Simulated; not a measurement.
# Sr2O3Ir, PBE +U with spin-orbit coupling: a self-consistent calculation at fixed positions

Program: an electronic-structure code (development build), plane waves with its own PAW datasets. The cell is a known structure type with other elements put in, at an estimated volume. It was generated, and needn't be a real material.

## Input

Lengths are in Å, energies in eV and positions fractional. Keys for the starting density, mixing and convergence are left out.

```yaml
crystal:
  lattice:
    - [2.498214, 2.559529, 0.0]
    - [2.498214, -2.559529, 0.0]
    - [1.58103, 0.0, -11.178853]
  atoms:
    - { symbol: Sr, position: [0.433, 0.433, 0.728] }
    - { symbol: Sr, position: [0.567, 0.567, 0.272] }
    - { symbol: O, position: [0.0, 0.0, 0.657] }
    - { symbol: O, position: [0.0, 0.0, 0.343] }
    - { symbol: Ir, position: [0.0, 0.0, 0.5], spin: 1, spin_axis: [0.69848, 0.71563, 0.0] }
    - { symbol: O, position: [0.5, 0.5, 0.5] }
kpoints:
  mp_grid: { grid: [5, 5, 2], shift: [0.0, 0.0, 0.0] }
magnetization:
  noncollinear: true
  spin_orbit: true
scf:
  occupations: { method: cold, width: 0.0324 }
hamiltonian:
  pseudopotentials: { kind: paw_fr }
  xc: pbe
  hubbard:
    sites: [{ species: Ir, l: d, u_eff: 3.83 }]
    projectors: all-electron-ortho-atomic
basis:
  ecutwfc: 420
```

## Result

- Free energy: -20755.8692 eV per cell, -3459.3115 eV per atom (its zero depends on the PAW datasets)
- Energy extrapolated to zero smearing: -20755.8691 eV per cell
- Valence electrons: 55
- k-points at the start of the run: 26
- Spin: spinor wavefunctions
- Total spin moment of the cell: about (1.3, 0.0, -1.2) μB

Electrons near each atom are the smooth valence density's integral over a sphere (radii in Å: Sr 1.40, O 0.95, Ir 1.40). The spheres may overlap, only waves up to 11 Å⁻¹ are summed, and the values aren't ionic charges. The spin moments are the program's own, under a smooth weight round each atom that overlaps its neighbours', so an atom can show some of a neighbour's spin and they needn't add up to the total.

| Atom | Electrons | Spin moment (x, y, z), μB |
|---|---|---|
| Sr 1 | 8.06 | 0.01, 0.00, -0.01 |
| Sr 2 | 8.06 | 0.01, 0.00, -0.01 |
| O 3 | 5.83 | 0.17, 0.00, -0.15 |
| O 4 | 5.83 | 0.17, 0.00, -0.15 |
| Ir 5 | 16.55 | 0.75, 0.01, -0.75 |
| O 6 | 5.49 | 0.13, 0.00, -0.14 |

Eigenvalues of the Hubbard occupation matrices (spin and orbital together):

- Ir 5 5d: 0.23 0.28 0.41 0.49 0.96 0.97 0.97 0.98 0.99 0.99

Long-wave Fourier components of the smooth valence density, as its integral over the cell times exp(-iG·r), in electrons:

| h k l | d, Å | Re | Im |
|---|---|---|---|
| 0 0 1 | 11.179 | -31.3 | 0.00 |
| 0 0 2 | 5.589 | 1.17 | 0.00 |
| 0 0 3 | 3.726 | -1.85 | 0.00 |
| 0 1 0 | 3.557 | 6.23 | 0.00 |
| 1 0 0 | 3.557 | 6.23 | 0.00 |
| 0 1 1 | 3.493 | -5.89 | 0.00 |
| 1 0 1 | 3.493 | -5.89 | 0.00 |
| 0 1 -1 | 3.295 | -14.0 | 0.00 |
| 1 0 -1 | 3.295 | -14.0 | 0.00 |
| 0 1 2 | 3.148 | 9.43 | 0.00 |
| 1 0 2 | 3.148 | 9.43 | 0.00 |
| 0 1 -2 | 2.873 | 10.3 | 0.00 |
| 1 0 -2 | 2.873 | 10.3 | 0.00 |
| 0 0 4 | 2.795 | 15.1 | 0.00 |

This state isn't known to be the ground state.
